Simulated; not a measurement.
# P2ScH2F6, PBE: a self-consistent calculation at fixed positions

Program: an electronic-structure code (development build), plane waves with its own PAW datasets. The cell is a known structure type with other elements put in, at an estimated volume. It was generated, and needn't be a real material.

## Input

Lengths are in Å, energies in eV and positions fractional. Keys for the starting density, mixing and convergence are left out.

```yaml
crystal:
  lattice:
    - [5.79803, 0.0, 0.0]
    - [-2.899015, 5.021246, 0.0]
    - [0.0, 0.0, 5.970323]
  atoms:
    - { symbol: P, position: [0.3333, 0.6667, 0.298] }
    - { symbol: P, position: [0.6667, 0.3333, 0.702] }
    - { symbol: Sc, position: [0.0, 0.0, 0.0] }
    - { symbol: H, position: [0.3333, 0.6667, 0.554] }
    - { symbol: H, position: [0.6667, 0.3333, 0.446] }
    - { symbol: F, position: [0.18, 0.82, 0.214] }
    - { symbol: F, position: [0.18, 0.36, 0.214] }
    - { symbol: F, position: [0.64, 0.82, 0.214] }
    - { symbol: F, position: [0.82, 0.18, 0.786] }
    - { symbol: F, position: [0.82, 0.64, 0.786] }
    - { symbol: F, position: [0.36, 0.18, 0.786] }
kpoints:
  mp_grid: { grid: [4, 4, 3], shift: [0.0, 0.0, 0.0] }
magnetization:
  spin_polarized: false
scf:
  occupations: { method: gaussian, width: 0.123 }
  lower_state_search: "off"
hamiltonian:
  pseudopotentials: { kind: paw }
  xc: pbe
basis:
  ecutwfc: 420
```

## Result

- Free energy: -8522.2609 eV per cell, -774.7510 eV per atom (its zero depends on the PAW datasets)
- Energy extrapolated to zero smearing: -8522.2175 eV per cell
- Valence electrons: 65
- k-points at the start of the run: 17
- Spin: not polarised

Electrons near each atom are the smooth valence density's integral over a sphere (radii in Å: P 1.39, Sc 1.40, H 0.66, F 0.96). The spheres may overlap, only waves up to 11 Å⁻¹ are summed, and the values aren't ionic charges.

| Atom | Electrons |
|---|---|
| P 1 | 7.58 |
| P 2 | 7.58 |
| Sc 3 | 9.61 |
| H 4 | 0.69 |
| H 5 | 0.69 |
| F 6 | 6.82 |
| F 7 | 6.82 |
| F 8 | 6.82 |
| F 9 | 6.82 |
| F 10 | 6.82 |
| F 11 | 6.82 |

Long-wave Fourier components of the smooth valence density, as its integral over the cell times exp(-iG·r), in electrons:

| h k l | d, Å | Re | Im |
|---|---|---|---|
| 0 0 1 | 5.970 | 14.1 | 0.00 |
| 0 1 0 | 5.021 | 7.16 | 0.00 |
| 1 0 0 | 5.021 | 7.16 | 0.00 |
| 1 -1 0 | 5.021 | 7.16 | 0.00 |
| 0 1 1 | 3.843 | 25.1 | 0.00 |
| 0 1 -1 | 3.843 | -6.09 | 0.00 |
| 1 0 1 | 3.843 | -6.09 | 0.00 |
| 1 0 -1 | 3.843 | 25.1 | 0.00 |
| 1 -1 1 | 3.843 | 25.1 | 0.00 |
| 1 -1 -1 | 3.843 | -6.08 | 0.00 |
| 0 0 2 | 2.985 | -24.3 | 0.00 |
| 1 1 0 | 2.899 | 0.74 | 0.00 |
| 1 -2 0 | 2.899 | 0.75 | 0.00 |
| 2 -1 0 | 2.899 | 0.75 | 0.00 |

This state isn't known to be the ground state.
